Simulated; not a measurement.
# F6Cr2K2, PBE: a self-consistent calculation at fixed positions

Program: an electronic-structure code (development build), plane waves with its own PAW datasets. The cell is a slab in vacuum. It was generated, and needn't be a real material.

## Input

Lengths are in Å, energies in eV and positions fractional. Keys for the starting density, mixing and convergence are left out.

```yaml
crystal:
  lattice:
    - [5.913473, 0.0, 0.0]
    - [2.772737, 5.201648, 0.0]
    - [0.0, 0.0, 14.759233]
  atoms:
    - { symbol: F, position: [0.951539, 0.893047, 0.270896], spin: 0.0 }
    - { symbol: F, position: [0.642315, 0.628789, 0.130064], spin: 0.0 }
    - { symbol: F, position: [0.148887, 0.092415, 0.131423], spin: 0.0 }
    - { symbol: F, position: [0.407046, 0.473954, 0.263529], spin: 0.0 }
    - { symbol: F, position: [0.410384, 0.943387, 0.279045], spin: 0.0 }
    - { symbol: F, position: [0.14377, 0.600912, 0.10134], spin: 0.0 }
    - { symbol: Cr, position: [0.956664, 0.475969, 0.026762], spin: 3.0 }
    - { symbol: K, position: [0.61345, 0.126099, 0.111421], spin: 0.0 }
    - { symbol: K, position: [0.959133, 0.465528, 0.28143], spin: 0.0 }
    - { symbol: Cr, position: [0.298331, 0.782455, 0.201118], spin: 3.0 }
kpoints:
  mp_grid: { grid: [4, 4, 1], shift: [0.5, 0.0, 0.0] }
magnetization:
  spin_polarized: true
scf:
  occupations: { method: gaussian, width: 0.0488 }
hamiltonian:
  pseudopotentials: { kind: paw }
  xc: pbe
basis:
  ecutwfc: 420
```

## Result

- Free energy: -14686.4073 eV per cell, -1468.6407 eV per atom (its zero depends on the PAW datasets)
- Energy extrapolated to zero smearing: -14686.4073 eV per cell
- Valence electrons: 88
- k-points at the start of the run: 8
- Spin: collinear
- Total spin moment of the cell: about 8.0 μB

Electrons near each atom are the smooth valence density's integral over a sphere (radii in Å: F 0.96, Cr 1.40, K 1.40). The spheres may overlap, only waves up to 11 Å⁻¹ are summed, and the values aren't ionic charges. The spin moments are the program's own, from other spheres that don't overlap.

| Atom | Electrons | Spin moment, μB |
|---|---|---|
| F 1 | 6.65 | -0.01 |
| F 2 | 6.69 | 0.03 |
| F 3 | 6.71 | 0.04 |
| F 4 | 6.71 | 0.03 |
| F 5 | 6.71 | 0.04 |
| F 6 | 6.70 | 0.01 |
| Cr 7 | 12.96 | 3.27 |
| K 8 | 7.80 | 0.01 |
| K 9 | 7.82 | 0.00 |
| Cr 10 | 13.97 | 2.27 |

Long-wave Fourier components of the smooth valence density, as its integral over the cell times exp(-iG·r), in electrons:

| h k l | d, Å | Re | Im |
|---|---|---|---|
| 0 0 1 | 14.759 | 34.7 | -64.6 |
| 0 0 2 | 7.380 | -23.1 | -31.0 |
| 1 0 0 | 5.218 | 8.53 | -12.2 |
| 0 1 0 | 5.202 | -10.7 | 13.6 |
| 1 1 0 | 5.062 | -3.53 | -8.34 |
| 1 0 1 | 4.920 | -4.97 | -0.13 |
| 1 0 -1 | 4.920 | 22.1 | -1.40 |
| 0 0 3 | 4.920 | -3.29 | 4.73 |
| 0 1 1 | 4.906 | 3.58 | 2.19 |
| 0 1 -1 | 4.906 | -24.6 | 0.51 |
| 1 1 1 | 4.788 | -13.0 | -9.82 |
| 1 1 -1 | 4.788 | -1.77 | 1.29 |
| 1 0 2 | 4.261 | 6.61 | 14.6 |
| 1 0 -2 | 4.261 | 16.7 | 13.0 |

This state isn't known to be the ground state.
